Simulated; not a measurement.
# La4Sn2Zn10, PBE: a self-consistent calculation at fixed positions

Program: an electronic-structure code (development build), plane waves with its own PAW datasets. The cell is strained, with displaced atoms. It was generated, and needn't be a real material.

## Input

Lengths are in Å, energies in eV and positions fractional. Keys for the starting density, mixing and convergence are left out.

```yaml
crystal:
  lattice:
    - [4.537825, 0.104811, -0.038715]
    - [2.07599, -8.641904, -0.083195]
    - [0.077707, -0.069612, -8.885348]
  atoms:
    - { symbol: La, position: [0.76798, 0.412935, 0.756022] }
    - { symbol: La, position: [0.238417, 0.589456, 0.250464] }
    - { symbol: La, position: [0.01758, 0.986339, 0.99541] }
    - { symbol: La, position: [0.021711, 0.989219, 0.4847] }
    - { symbol: Sn, position: [0.446041, 0.100886, 0.737585] }
    - { symbol: Sn, position: [0.545318, 0.868543, 0.25209] }
    - { symbol: Zn, position: [0.21304, 0.618164, 0.895709] }
    - { symbol: Zn, position: [0.86259, 0.360974, 0.397305] }
    - { symbol: Zn, position: [0.797102, 0.380163, 0.116081] }
    - { symbol: Zn, position: [0.186156, 0.632987, 0.62148] }
    - { symbol: Zn, position: [0.352448, 0.293964, 0.999579] }
    - { symbol: Zn, position: [0.655416, 0.672031, 0.48017] }
    - { symbol: Zn, position: [0.646244, 0.682502, 0.021348] }
    - { symbol: Zn, position: [0.345421, 0.325839, 0.500332] }
    - { symbol: Zn, position: [0.600675, 0.793492, 0.761184] }
    - { symbol: Zn, position: [0.401858, 0.213948, 0.238411] }
kpoints:
  mp_grid: { grid: [4, 2, 2], shift: [0.5, 0.5, 0.5] }
magnetization:
  spin_polarized: false
scf:
  occupations: { method: fermi_dirac }
  lower_state_search: "off"
hamiltonian:
  pseudopotentials: { kind: paw }
  xc: pbe
basis:
  ecutwfc: 420
```

## Result

- Free energy: -70245.2381 eV per cell, -4390.3274 eV per atom (its zero depends on the PAW datasets)
- Energy extrapolated to zero smearing: -70245.0798 eV per cell
- Valence electrons: 192
- k-points at the start of the run: 8
- Spin: not polarised

Electrons near each atom are the smooth valence density's integral over a sphere (radii in Å: La 1.40, Sn 1.40, Zn 1.40). The spheres may overlap, only waves up to 11 Å⁻¹ are summed, and the values aren't ionic charges.

| Atom | Electrons |
|---|---|
| La 1 | 8.23 |
| La 2 | 8.29 |
| La 3 | 8.15 |
| La 4 | 8.18 |
| Sn 5 | 12.36 |
| Sn 6 | 12.47 |
| Zn 7 | 11.37 |
| Zn 8 | 11.38 |
| Zn 9 | 11.35 |
| Zn 10 | 11.33 |
| Zn 11 | 11.41 |
| Zn 12 | 11.34 |
| Zn 13 | 11.45 |
| Zn 14 | 11.37 |
| Zn 15 | 11.22 |
| Zn 16 | 11.32 |

Long-wave Fourier components of the smooth valence density, as its integral over the cell times exp(-iG·r), in electrons:

| h k l | d, Å | Re | Im |
|---|---|---|---|
| 0 0 1 | 8.884 | 1.00 | -3.21 |
| 0 1 0 | 8.687 | -22.5 | 2.31 |
| 0 1 1 | 6.260 | -13.0 | 3.21 |
| 0 1 -1 | 6.162 | 14.1 | -1.18 |
| 0 0 2 | 4.442 | 5.09 | -0.09 |
| 1 0 0 | 4.436 | -30.0 | -3.94 |
| 0 2 0 | 4.343 | -24.2 | 0.62 |
| 1 1 0 | 4.339 | -20.8 | -4.56 |
| 1 0 1 | 3.990 | 2.68 | 0.41 |
| 0 1 2 | 3.980 | -19.8 | -1.94 |
| 1 0 -1 | 3.948 | -12.5 | 0.62 |
| 1 1 1 | 3.931 | -8.92 | 1.64 |
| 0 1 -2 | 3.930 | -15.8 | -3.11 |
| 0 2 1 | 3.926 | 20.7 | 3.89 |

This state isn't known to be the ground state.
